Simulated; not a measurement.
# Ge2Ni4O8, r2SCAN: a self-consistent calculation at fixed positions

Program: an electronic-structure code (development build), plane waves with its own PAW datasets. The cell is a known structure type with other elements put in, at an estimated volume. It was generated, and needn't be a real material.

## Input

Lengths are in Å, energies in eV and positions fractional. Keys for the starting density, mixing and convergence are left out.

```yaml
crystal:
  lattice:
    - [0.0, 5.530717, 0.0]
    - [5.530717, 0.0, 0.0]
    - [2.765358, 2.765358, -4.408866]
  atoms:
    - { symbol: Ge, position: [0.375, 0.125, 0.75] }
    - { symbol: Ge, position: [0.625, 0.875, 0.25] }
    - { symbol: Ni, position: [0.5, 0.5, 0.0] }
    - { symbol: Ni, position: [0.0, 0.5, 0.5] }
    - { symbol: Ni, position: [0.0, 0.5, 0.0] }
    - { symbol: Ni, position: [0.0, 0.0, 0.5] }
    - { symbol: O, position: [0.3447, 0.4758, 0.3436] }
    - { symbol: O, position: [0.9758, 0.3117, 0.8436] }
    - { symbol: O, position: [0.8117, 0.1806, 0.3436] }
    - { symbol: O, position: [0.6806, 0.8447, 0.8436] }
    - { symbol: O, position: [0.6553, 0.5242, 0.6564] }
    - { symbol: O, position: [0.0242, 0.6883, 0.1564] }
    - { symbol: O, position: [0.1883, 0.8194, 0.6564] }
    - { symbol: O, position: [0.3194, 0.1553, 0.1564] }
kpoints:
  mp_grid: { grid: [4, 4, 4], shift: [0.0, 0.0, 0.0] }
magnetization:
  spin_polarized: false
scf:
  occupations: { method: gaussian, width: 0.0116 }
  lower_state_search: "off"
hamiltonian:
  pseudopotentials: { kind: paw }
  xc: r2scan
basis:
  ecutwfc: 500
```

## Result

- Free energy: -36525.7431 eV per cell, -2608.9817 eV per atom (its zero depends on the PAW datasets)
- Energy extrapolated to zero smearing: -36525.7424 eV per cell
- Valence electrons: 148
- k-points at the start of the run: 14
- Spin: not polarised

Electrons near each atom are the smooth valence density's integral over a sphere (radii in Å: Ge 1.40, Ni 1.38, O 0.95). The spheres may overlap, only waves up to 11 Å⁻¹ are summed, and the values aren't ionic charges.

| Atom | Electrons |
|---|---|
| Ge 1 | 12.47 |
| Ge 2 | 12.47 |
| Ni 3 | 19.98 |
| Ni 4 | 19.98 |
| Ni 5 | 19.98 |
| Ni 6 | 19.98 |
| O 7 | 5.81 |
| O 8 | 5.81 |
| O 9 | 5.81 |
| O 10 | 5.81 |
| O 11 | 5.81 |
| O 12 | 5.81 |
| O 13 | 5.81 |
| O 14 | 5.81 |

Long-wave Fourier components of the smooth valence density, as the integral over the cell of the density times exp(-iG·r), in electrons:

| h k l | d, Å | Re | Im |
|---|---|---|---|
| 0 1 0 | 4.685 | -19.2 | 0.00 |
| 1 0 0 | 4.685 | 19.2 | 0.00 |
| 0 1 1 | 4.685 | -19.2 | 0.00 |
| 1 0 1 | 4.685 | -19.2 | 0.00 |
| 1 1 0 | 2.926 | -16.9 | 0.00 |
| 1 1 2 | 2.926 | 16.9 | 0.00 |
| 1 -1 1 | 2.926 | 16.9 | 0.00 |
| 1 -1 -1 | 2.926 | -16.9 | 0.00 |
| 0 2 1 | 2.765 | -2.85 | 0.00 |
| 2 0 1 | 2.765 | 2.85 | 0.00 |
| 0 1 -1 | 2.595 | -27.8 | 0.00 |
| 1 0 -1 | 2.595 | -27.8 | 0.00 |
| 0 1 2 | 2.595 | -27.8 | 0.00 |
| 1 0 2 | 2.595 | 27.8 | 0.00 |

This state isn't known to be the ground state. Spin polarisation was switched off, and a magnetic state may lie much lower.
